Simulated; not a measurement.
# Si4Ru2Pr2, a composed functional: a self-consistent calculation at fixed positions

Program: an electronic-structure code (development build), plane waves with its own PAW datasets. The cell is strained, with displaced atoms. It was generated, and needn't be a real material.

## Input

Lengths are in Å, energies in eV and positions fractional. Keys for the starting density, mixing and convergence are left out.

```yaml
crystal:
  lattice:
    - [4.477943, 0.008052, 0.132605]
    - [0.007305, 3.983145, -0.010985]
    - [-1.522377, -0.025059, 7.98814]
  atoms:
    - { symbol: Si, position: [0.009109, 0.26236, 0.070647] }
    - { symbol: Si, position: [0.943417, 0.769013, 0.900295] }
    - { symbol: Ru, position: [0.103831, 0.260683, 0.39804] }
    - { symbol: Ru, position: [0.871879, 0.763499, 0.619463] }
    - { symbol: Pr, position: [0.413365, 0.267461, 0.81245] }
    - { symbol: Pr, position: [0.582158, 0.733037, 0.191115] }
    - { symbol: Si, position: [0.669076, 0.276135, 0.472172] }
    - { symbol: Si, position: [0.371237, 0.784133, 0.498552] }
kpoints:
  mp_grid: { grid: [4, 5, 3], shift: [0.0, 0.5, 0.0] }
magnetization:
  spin_polarized: false
scf:
  occupations: { method: gaussian, width: 0.0145 }
  lower_state_search: "off"
hamiltonian:
  pseudopotentials: { kind: paw }
  xc:
    exchange: { pbe: { weight: 1.0, kappa: 1.047, mu: 0.1198 } }
    correlation: pbesol
basis:
  ecutwfc: 420
```

## Result

- Free energy: -27797.0574 eV per cell, -3474.6322 eV per atom (its zero depends on the PAW datasets)
- Energy extrapolated to zero smearing: -27797.0547 eV per cell
- Valence electrons: 74
- k-points at the start of the run: 31
- Spin: not polarised

Electrons near each atom are the smooth valence density's integral over a sphere (radii in Å: Si 1.40, Ru 1.40, Pr 1.40). The spheres may overlap, only waves up to 11 Å⁻¹ are summed, and the values aren't ionic charges.

| Atom | Electrons |
|---|---|
| Si 1 | 3.49 |
| Si 2 | 3.73 |
| Ru 3 | 15.55 |
| Ru 4 | 15.54 |
| Pr 5 | 10.46 |
| Pr 6 | 10.49 |
| Si 7 | 4.32 |
| Si 8 | 4.08 |

Long-wave Fourier components of the smooth valence density, as its integral over the cell times exp(-iG·r), in electrons:

| h k l | d, Å | Re | Im |
|---|---|---|---|
| 0 0 1 | 8.030 | -15.2 | 1.08 |
| 1 0 0 | 4.424 | 5.76 | 2.27 |
| 1 0 -1 | 4.162 | -10.2 | -1.05 |
| 0 0 2 | 4.015 | -1.41 | 0.88 |
| 0 1 0 | 3.983 | -1.30 | -0.05 |
| 1 0 1 | 3.639 | -15.8 | 0.04 |
| 0 1 -1 | 3.576 | 2.64 | -0.83 |
| 0 1 1 | 3.560 | -4.04 | 1.77 |
| 1 0 -2 | 3.239 | -6.72 | -1.61 |
| 1 1 0 | 2.964 | -15.9 | -0.68 |
| 1 -1 0 | 2.956 | 17.9 | 2.08 |
| 1 1 -1 | 2.886 | 24.8 | 1.93 |
| 1 -1 -1 | 2.870 | -22.3 | -4.14 |
| 0 1 -2 | 2.836 | -22.8 | -1.18 |

This state isn't known to be the ground state.
